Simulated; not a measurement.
# BPrPd3, HSE06: a self-consistent calculation at fixed positions

Program: an electronic-structure code (development build), plane waves with its own PAW datasets. The cell matches entry 1511296 of the Crystallography Open Database, at 1.003 times its volume per atom.

## Input

Lengths are in Å, energies in eV and positions fractional. Keys for the starting density, mixing and convergence are left out.

```yaml
crystal:
  lattice:
    - [4.19781582, 0.0, 0.0]
    - [0.0, 4.19781582, 0.0]
    - [0.0, 0.0, 4.19781582]
  atoms:
    - { symbol: B, position: [0.5, 0.5, 0.5] }
    - { symbol: Pr, position: [0.0, 0.0, 0.0], spin: 2.0 }
    - { symbol: Pd, position: [0.0, 0.5, 0.5], spin: 1.0 }
    - { symbol: Pd, position: [0.5, 0.0, 0.5], spin: 1.0 }
    - { symbol: Pd, position: [0.5, 0.5, 0.0], spin: 1.0 }
kpoints:
  mp_grid: { grid: [3, 3, 3], shift: [0, 0, 0] }
magnetization:
  spin_polarized: true
scf:
  occupations: { method: fermi_dirac }
hamiltonian:
  pseudopotentials: { kind: paw }
  xc: hse06
basis:
  ecutwfc: 420
```

## Result

The hybrid ran on the mesh above. Its free energy and density were then corrected to a 4×4×4 mesh, by adding the change that a PBE run showed between the two meshes.

- Free energy: -28022.3608 eV per cell, -5604.4722 eV per atom (its zero depends on the PAW datasets)
- Valence electrons: 70
- Spin: collinear
- Total spin moment of the cell: about 3.0 μB

Electrons near each atom are the smooth valence density's integral over a sphere (radii in Å: B 1.15, Pr 1.40, Pd 1.40). The spheres may overlap, only waves up to 11 Å⁻¹ are summed, and the values aren't ionic charges. The spin moments are the program's own, from other spheres that don't overlap.

| Atom | Electrons | Spin moment, μB |
|---|---|---|
| B 1 | 3.29 | 0.12 |
| Pr 2 | 10.48 | 2.04 |
| Pd 3 | 17.70 | 0.12 |
| Pd 4 | 17.70 | 0.12 |
| Pd 5 | 17.70 | 0.12 |

Long-wave Fourier components of the smooth valence density, as its integral over the cell times exp(-iG·r), in electrons:

| h k l | d, Å | Re | Im |
|---|---|---|---|
| 0 0 1 | 4.198 | -8.20 | 0.00 |
| 0 1 0 | 4.198 | -8.20 | 0.00 |
| 1 0 0 | 4.198 | -8.20 | 0.00 |
| 0 1 1 | 2.968 | -4.82 | 0.00 |
| 0 1 -1 | 2.968 | -4.82 | 0.00 |
| 1 0 1 | 2.968 | -4.82 | 0.00 |
| 1 0 -1 | 2.968 | -4.82 | 0.00 |
| 1 1 0 | 2.968 | -4.81 | 0.00 |
| 1 -1 0 | 2.968 | -4.79 | 0.00 |
| 1 1 1 | 2.424 | 31.5 | 0.00 |
| 1 1 -1 | 2.424 | 31.5 | 0.00 |
| 1 -1 1 | 2.424 | 31.6 | 0.00 |
| 1 -1 -1 | 2.424 | 31.6 | 0.00 |
| 0 0 2 | 2.099 | 27.1 | 0.00 |

This state isn't known to be the ground state. A hybrid can settle in a wrong state on a partly filled d or f shell, so these values are doubtful.
